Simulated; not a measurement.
# Fe2O4Ag2, r2SCAN +U: a self-consistent calculation at fixed positions

Program: an electronic-structure code (development build), plane waves with its own PAW datasets. The cell is strained, with displaced atoms. It was generated, and needn't be a real material.

## Input

Lengths are in Å, energies in eV and positions fractional. Keys for the starting density, mixing and convergence are left out.

```yaml
crystal:
  lattice:
    - [1.493274, 2.574061, -0.001556]
    - [-1.524054, 2.591832, -0.004443]
    - [0.011776, -0.014127, 12.346241]
  atoms:
    - { symbol: Fe, position: [0.990425, 0.043988, 0.008649] }
    - { symbol: Fe, position: [0.008082, 0.984915, 0.491849] }
    - { symbol: O, position: [0.328399, 0.351693, 0.09446] }
    - { symbol: O, position: [0.663239, 0.667217, 0.583169] }
    - { symbol: O, position: [0.36174, 0.312569, 0.430682] }
    - { symbol: O, position: [0.675802, 0.704081, 0.913812] }
    - { symbol: Ag, position: [0.34079, 0.352598, 0.251334] }
    - { symbol: Ag, position: [0.635113, 0.682975, 0.749189] }
kpoints:
  mp_grid: { grid: [7, 7, 2], shift: [0.5, 0.0, 0.0] }
magnetization:
  spin_polarized: true
scf:
  occupations: { method: gaussian, width: 0.0193 }
hamiltonian:
  pseudopotentials: { kind: paw }
  xc: r2scan
  hubbard:
    projectors: all-electron-ortho-atomic
    sites: [{ species: Fe, l: d, u_eff: 6.31 }]
basis:
  ecutwfc: 500
```

## Result

- Free energy: -26447.4877 eV per cell, -3305.9360 eV per atom (its zero depends on the PAW datasets)
- Energy extrapolated to zero smearing: -26447.4877 eV per cell
- Valence electrons: 94
- k-points at the start of the run: 50
- Spin: collinear
- Total spin moment of the cell: about 0.0 μB

Electrons near each atom are the smooth valence density's integral over a sphere (radii in Å: Fe 1.40, O 0.95, Ag 1.40). The spheres may overlap, only waves up to 11 Å⁻¹ are summed, and the values aren't ionic charges. The spin moments are the program's own, from other spheres that don't overlap.

| Atom | Electrons | Spin moment, μB |
|---|---|---|
| Fe 1 | 15.55 | -4.03 |
| Fe 2 | 16.19 | 3.93 |
| O 3 | 5.83 | -0.21 |
| O 4 | 5.76 | 0.26 |
| O 5 | 5.89 | 0.22 |
| O 6 | 5.73 | -0.28 |
| Ag 7 | 18.24 | -0.01 |
| Ag 8 | 18.20 | -0.01 |

Long-wave Fourier components of the smooth valence density, as the integral over the cell of the density times exp(-iG·r), in electrons:

| h k l | d, Å | Re | Im |
|---|---|---|---|
| 0 0 1 | 12.346 | -0.79 | -1.39 |
| 0 0 2 | 6.173 | 5.69 | -0.82 |
| 0 0 3 | 4.115 | -2.17 | -3.68 |
| 0 0 4 | 3.087 | 39.0 | 0.83 |
| 0 1 0 | 2.619 | 1.42 | -0.18 |
| 1 0 0 | 2.592 | -1.61 | -0.54 |
| 1 1 0 | 2.583 | 3.04 | -0.44 |
| 0 1 -1 | 2.563 | 26.1 | -4.19 |
| 0 1 1 | 2.560 | -26.2 | -1.20 |
| 1 0 1 | 2.537 | -23.1 | -1.07 |
| 1 0 -1 | 2.536 | 25.3 | 3.28 |
| 1 1 -1 | 2.529 | -27.5 | 0.32 |
| 1 1 1 | 2.527 | 26.0 | -4.67 |
| 0 0 5 | 2.469 | -2.54 | -5.41 |

This state isn't known to be the ground state.
